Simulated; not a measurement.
# H16, PBE: a self-consistent calculation at fixed positions

Program: an electronic-structure code (development build), plane waves with its own PAW datasets. The cell is a slab in vacuum. It was generated, and needn't be a real material.

## Input

Lengths are in Å, energies in eV and positions fractional. Keys for the starting density, mixing and convergence are left out.

```yaml
crystal:
  lattice:
    - [5.066656, 0.0, 0.0]
    - [-0.031415, 5.089851, 0.0]
    - [0.0, 0.0, 35.8902727]
  atoms:
    - { symbol: H, position: [0.948133, 0.043988, 0.3084076] }
    - { symbol: H, position: [0.028822, 0.023223, 0.44676403] }
    - { symbol: H, position: [0.090527, 0.050402, 0.60293006] }
    - { symbol: H, position: [0.084584, 0.049234, 0.76316703] }
    - { symbol: H, position: [0.559066, 0.026745, 0.23683297] }
    - { symbol: H, position: [0.521374, 0.981238, 0.38589317] }
    - { symbol: H, position: [0.588219, 0.98386, 0.53453153] }
    - { symbol: H, position: [0.553099, 0.018245, 0.66360854] }
    - { symbol: H, position: [0.385038, 0.426889, 0.31710987] }
    - { symbol: H, position: [0.502348, 0.453589, 0.45237669] }
    - { symbol: H, position: [0.447451, 0.489011, 0.6163519] }
    - { symbol: H, position: [0.539774, 0.499223, 0.74910538] }
    - { symbol: H, position: [0.181606, 0.393804, 0.246964] }
    - { symbol: H, position: [0.040941, 0.364093, 0.37119789] }
    - { symbol: H, position: [0.055189, 0.573283, 0.5295525] }
    - { symbol: H, position: [0.019285, 0.415321, 0.67442791] }
kpoints:
  mp_grid: { grid: [4, 4, 1], shift: [0.5, 0.0, 0.0] }
magnetization:
  spin_polarized: false
scf:
  occupations: { method: fermi_dirac }
  lower_state_search: "off"
hamiltonian:
  pseudopotentials: { kind: paw }
  xc: pbe
efield:
  axis: 3
  dipole_correction: true
  amplitude: -0.193
basis:
  ecutwfc: 420
```

## Result

- Free energy: -207.0833 eV per cell, -12.9427 eV per atom (its zero depends on the PAW datasets)
- Energy extrapolated to zero smearing: -206.7229 eV per cell
- Valence electrons: 16
- k-points at the start of the run: 8
- Spin: not polarised

Electrons near each atom are the smooth valence density's integral over a sphere (radii in Å: H 0.66). The spheres may overlap, only waves up to 11 Å⁻¹ are summed, and the values aren't ionic charges.

| Atom | Electrons |
|---|---|
| H 1 | 0.39 |
| H 2 | 0.39 |
| H 3 | 0.39 |
| H 4 | 0.40 |
| H 5 | 0.39 |
| H 6 | 0.39 |
| H 7 | 0.40 |
| H 8 | 0.39 |
| H 9 | 0.38 |
| H 10 | 0.40 |
| H 11 | 0.39 |
| H 12 | 0.40 |
| H 13 | 0.39 |
| H 14 | 0.38 |
| H 15 | 0.40 |
| H 16 | 0.39 |

Long-wave Fourier components of the smooth valence density, as its integral over the cell times exp(-iG·r), in electrons:

| h k l | d, Å | Re | Im |
|---|---|---|---|
| 0 0 1 | 35.890 | -8.37 | -0.38 |
| 0 0 2 | 17.945 | -2.45 | 0.12 |
| 0 0 3 | 11.963 | 2.61 | 0.36 |
| 0 0 4 | 8.973 | 1.11 | -0.23 |
| 0 0 5 | 7.178 | 0.23 | -0.44 |
| 0 0 6 | 5.982 | -1.39 | 0.71 |
| 0 0 7 | 5.127 | -1.33 | -0.05 |
| 0 1 0 | 5.090 | 0.65 | -2.75 |
| 1 0 0 | 5.067 | -0.37 | -1.57 |
| 0 1 1 | 5.039 | -1.18 | 0.48 |
| 0 1 -1 | 5.039 | 0.54 | 1.33 |
| 1 0 1 | 5.017 | -0.32 | 0.65 |
| 1 0 -1 | 5.017 | 0.41 | 0.53 |
| 0 1 2 | 4.897 | 0.71 | 1.87 |

This state isn't known to be the ground state.
